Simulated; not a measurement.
# Pd3Sb3, a composed functional: a self-consistent calculation at fixed positions

Program: an electronic-structure code (development build), plane waves with its own PAW datasets. The cell is a slab in vacuum. It was generated, and needn't be a real material.

## Input

Lengths are in Å, energies in eV and positions fractional. Keys for the starting density, mixing and convergence are left out.

```yaml
crystal:
  lattice:
    - [3.938034, 0.0, 0.0]
    - [1.892033, 3.429055, 0.0]
    - [0.0, 0.0, 24.73685188]
  atoms:
    - { symbol: Pd, position: [0.082861, 0.062723, 0.34361689] }
    - { symbol: Pd, position: [0.458016, 0.390489, 0.46040384] }
    - { symbol: Pd, position: [0.765603, 0.704976, 0.59488609] }
    - { symbol: Sb, position: [0.803771, 0.783442, 0.38348657] }
    - { symbol: Sb, position: [0.083077, 0.137976, 0.52791298] }
    - { symbol: Sb, position: [0.465823, 0.292868, 0.65638312] }
kpoints:
  mp_grid: { grid: [5, 5, 1], shift: [0.5, 0.0, 0.0] }
magnetization:
  spin_polarized: false
scf:
  occupations: { method: fermi_dirac, width: 0.0754 }
  lower_state_search: "off"
hamiltonian:
  pseudopotentials: { kind: paw }
  xc: { exchange: r2scan, correlation: pbesol }
efield:
  axis: 3
  dipole_correction: true
basis:
  ecutwfc: 500
```

## Result

- Free energy: -40504.9993 eV per cell, -6750.8332 eV per atom (its zero depends on the PAW datasets)
- Energy extrapolated to zero smearing: -40504.9510 eV per cell
- Valence electrons: 99
- k-points at the start of the run: 13
- Spin: not polarised

Electrons near each atom are the smooth valence density's integral over a sphere (radii in Å: Pd 1.40, Sb 1.40). The spheres may overlap, only waves up to 11 Å⁻¹ are summed, and the values aren't ionic charges.

| Atom | Electrons |
|---|---|
| Pd 1 | 17.64 |
| Pd 2 | 17.21 |
| Pd 3 | 17.41 |
| Sb 4 | 13.49 |
| Sb 5 | 13.07 |
| Sb 6 | 12.97 |

Long-wave Fourier components of the smooth valence density, as its integral over the cell times exp(-iG·r), in electrons:

| h k l | d, Å | Re | Im |
|---|---|---|---|
| 0 0 1 | 24.737 | -75.9 | -4.21 |
| 0 0 2 | 12.368 | 24.7 | 4.32 |
| 0 0 3 | 8.246 | 17.4 | 0.16 |
| 0 0 4 | 6.184 | -26.1 | -5.40 |
| 0 0 5 | 4.947 | 7.48 | 6.34 |
| 0 0 6 | 4.123 | 13.5 | -1.09 |
| 0 0 7 | 3.534 | -17.6 | -7.26 |
| 1 0 0 | 3.448 | 2.18 | 5.40 |
| 0 1 0 | 3.429 | 4.13 | -8.02 |
| 1 0 1 | 3.415 | -5.17 | -18.8 |
| 1 0 -1 | 3.415 | 3.80 | 9.41 |
| 0 1 1 | 3.397 | 2.19 | -5.97 |
| 0 1 -1 | 3.397 | -2.89 | 17.7 |
| 1 1 0 | 3.382 | -3.32 | 3.21 |

This state isn't known to be the ground state.
